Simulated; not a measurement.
# F6CoSn, LDA with spin-orbit coupling: a self-consistent calculation at fixed positions

Program: an electronic-structure code (development build), plane waves with its own PAW datasets. The cell is strained, with displaced atoms. It was generated, and needn't be a real material.

## Input

Lengths are in Å, energies in eV and positions fractional. Keys for the starting density, mixing and convergence are left out.

```yaml
crystal:
  lattice:
    - [5.089741, 0.101428, -0.062059]
    - [-2.457031, 4.637038, 0.089016]
    - [-0.11387, -3.065489, 4.719183]
  atoms:
    - { symbol: F, position: [0.408697, 0.204208, 0.234043] }
    - { symbol: F, position: [0.022444, 0.447255, 0.252358] }
    - { symbol: F, position: [0.808188, 0.821717, 0.250779] }
    - { symbol: F, position: [0.594786, 0.791067, 0.786733] }
    - { symbol: F, position: [0.979206, 0.566623, 0.749268] }
    - { symbol: F, position: [0.200739, 0.201633, 0.76368] }
    - { symbol: Co, position: [0.499612, 0.028503, 0.504972], spin: 3, spin_axis: [0.99973, 0.01992, -0.01219] }
    - { symbol: Sn, position: [0.00498, 0.002268, 0.00101] }
kpoints:
  mp_grid: { grid: [4, 5, 4], shift: [0.5, 0.0, 0.0] }
magnetization:
  noncollinear: true
  spin_orbit: true
scf:
  occupations: { method: fermi_dirac }
hamiltonian:
  pseudopotentials: { kind: paw_fr }
  xc: lda
basis:
  ecutwfc: 420
```

## Result

- Free energy: -15703.9928 eV per cell, -1962.9991 eV per atom (its zero depends on the PAW datasets)
- Energy extrapolated to zero smearing: -15703.8994 eV per cell
- Valence electrons: 73
- k-points at the start of the run: 80
- Spin: spinor wavefunctions
- Total spin moment of the cell: about (2.6, 1.0, -1.0) μB

Electrons near each atom are the smooth valence density's integral over a sphere (radii in Å: F 0.96, Co 1.39, Sn 1.40). The spheres may overlap, only waves up to 11 Å⁻¹ are summed, and the values aren't ionic charges. The spin moments are the program's own, under a smooth weight round each atom that overlaps its neighbours', so an atom can show some of a neighbour's spin and they needn't add up to the total.

| Atom | Electrons | Spin moment (x, y, z), μB |
|---|---|---|
| F 1 | 6.70 | 0.07, 0.02, -0.02 |
| F 2 | 6.62 | 0.04, 0.02, -0.02 |
| F 3 | 6.62 | 0.05, 0.02, -0.02 |
| F 4 | 6.70 | 0.03, 0.01, -0.01 |
| F 5 | 6.65 | 0.05, 0.02, -0.02 |
| F 6 | 6.62 | 0.06, 0.02, -0.02 |
| Co 7 | 15.41 | 2.29, 0.86, -0.83 |
| Sn 8 | 12.92 | 0.01, 0.00, 0.00 |

Long-wave Fourier components of the smooth valence density, as the integral over the cell of the density times exp(-iG·r), in electrons:

| h k l | d, Å | Re | Im |
|---|---|---|---|
| 0 0 1 | 4.756 | -1.38 | 0.20 |
| 0 1 -1 | 4.417 | 1.86 | 3.16 |
| 1 0 0 | 4.319 | 2.17 | -0.39 |
| 1 -1 0 | 4.243 | 1.64 | -2.63 |
| 0 1 0 | 3.962 | 19.4 | -2.34 |
| 1 0 -1 | 3.849 | 18.1 | 0.33 |
| 1 -1 1 | 3.689 | 18.8 | 2.98 |
| 1 -1 -1 | 2.816 | 24.6 | 2.64 |
| 0 1 -2 | 2.803 | 25.0 | -1.74 |
| 1 0 1 | 2.793 | 20.8 | -0.79 |
| 1 1 -1 | 2.709 | 6.61 | -2.25 |
| 1 -2 1 | 2.616 | 3.31 | 2.21 |
| 2 -1 0 | 2.543 | 5.48 | 1.82 |
| 0 1 1 | 2.465 | -7.32 | 1.73 |

This state isn't known to be the ground state.
